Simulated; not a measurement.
# Sr2Cs2Nb6Zn2, r2SCAN: a self-consistent calculation at fixed positions

Program: an electronic-structure code (development build), plane waves with its own PAW datasets. The cell is a known structure type with other elements put in, at an estimated volume. It was generated, and needn't be a real material.

## Input

Lengths are in Å, energies in eV and positions fractional. Keys for the starting density, mixing and convergence are left out.

```yaml
crystal:
  lattice:
    - [3.981869, 0.0, 0.0]
    - [1.990935, -7.628017, 0.0]
    - [0.0, 0.0, -10.512907]
  atoms:
    - { symbol: Sr, position: [0.0, 0.0, 0.0] }
    - { symbol: Sr, position: [0.0, 0.0, 0.5] }
    - { symbol: Cs, position: [0.74104, 0.51792, 0.75] }
    - { symbol: Cs, position: [0.25896, 0.48208, 0.25] }
    - { symbol: Nb, position: [0.38157, 0.23686, 0.94264] }
    - { symbol: Nb, position: [0.61843, 0.76314, 0.44264] }
    - { symbol: Nb, position: [0.61843, 0.76314, 0.05736] }
    - { symbol: Nb, position: [0.38157, 0.23686, 0.55736] }
    - { symbol: Nb, position: [0.05452, 0.89096, 0.75] }
    - { symbol: Nb, position: [0.94548, 0.10904, 0.25] }
    - { symbol: Zn, position: [0.45965, 0.0807, 0.75] }
    - { symbol: Zn, position: [0.54035, 0.9193, 0.25] }
kpoints:
  mp_grid: { grid: [5, 3, 2], shift: [0.0, 0.0, 0.0] }
magnetization:
  spin_polarized: false
scf:
  occupations: { method: fermi_dirac, width: 0.053 }
  lower_state_search: "off"
hamiltonian:
  pseudopotentials: { kind: paw }
  xc: r2scan
basis:
  ecutwfc: 500
```

## Result

- Free energy: -52486.9171 eV per cell, -4373.9098 eV per atom (its zero depends on the PAW datasets)
- Energy extrapolated to zero smearing: -52486.8058 eV per cell
- Valence electrons: 140
- k-points at the start of the run: 16
- Spin: not polarised

Electrons near each atom are the smooth valence density's integral over a sphere (radii in Å: Sr 1.40, Cs 1.40, Nb 1.40, Zn 1.40). The spheres may overlap, only waves up to 11 Å⁻¹ are summed, and the values aren't ionic charges.

| Atom | Electrons |
|---|---|
| Sr 1 | 8.68 |
| Sr 2 | 8.68 |
| Cs 3 | 6.72 |
| Cs 4 | 6.72 |
| Nb 5 | 11.24 |
| Nb 6 | 11.24 |
| Nb 7 | 11.24 |
| Nb 8 | 11.24 |
| Nb 9 | 11.31 |
| Nb 10 | 11.31 |
| Zn 11 | 12.07 |
| Zn 12 | 12.07 |

Long-wave Fourier components of the smooth valence density, as its integral over the cell times exp(-iG·r), in electrons:

| h k l | d, Å | Re | Im |
|---|---|---|---|
| 0 1 0 | 7.628 | 44.3 | 0.00 |
| 0 1 1 | 6.174 | 10.7 | 0.00 |
| 0 1 -1 | 6.174 | -10.7 | 0.00 |
| 0 0 2 | 5.256 | -7.74 | 0.00 |
| 0 1 2 | 4.328 | -6.16 | 0.00 |
| 0 1 -2 | 4.328 | -6.16 | 0.00 |
| 1 0 0 | 3.853 | -15.9 | 0.00 |
| 1 1 0 | 3.853 | -15.9 | 0.00 |
| 0 2 0 | 3.814 | 0.59 | 0.00 |
| 1 0 1 | 3.618 | 9.59 | 0.00 |
| 1 0 -1 | 3.618 | -9.59 | 0.00 |
| 1 1 1 | 3.618 | -9.59 | 0.00 |
| 1 1 -1 | 3.618 | 9.59 | 0.00 |
| 0 2 1 | 3.585 | 3.72 | 0.00 |

This state isn't known to be the ground state.
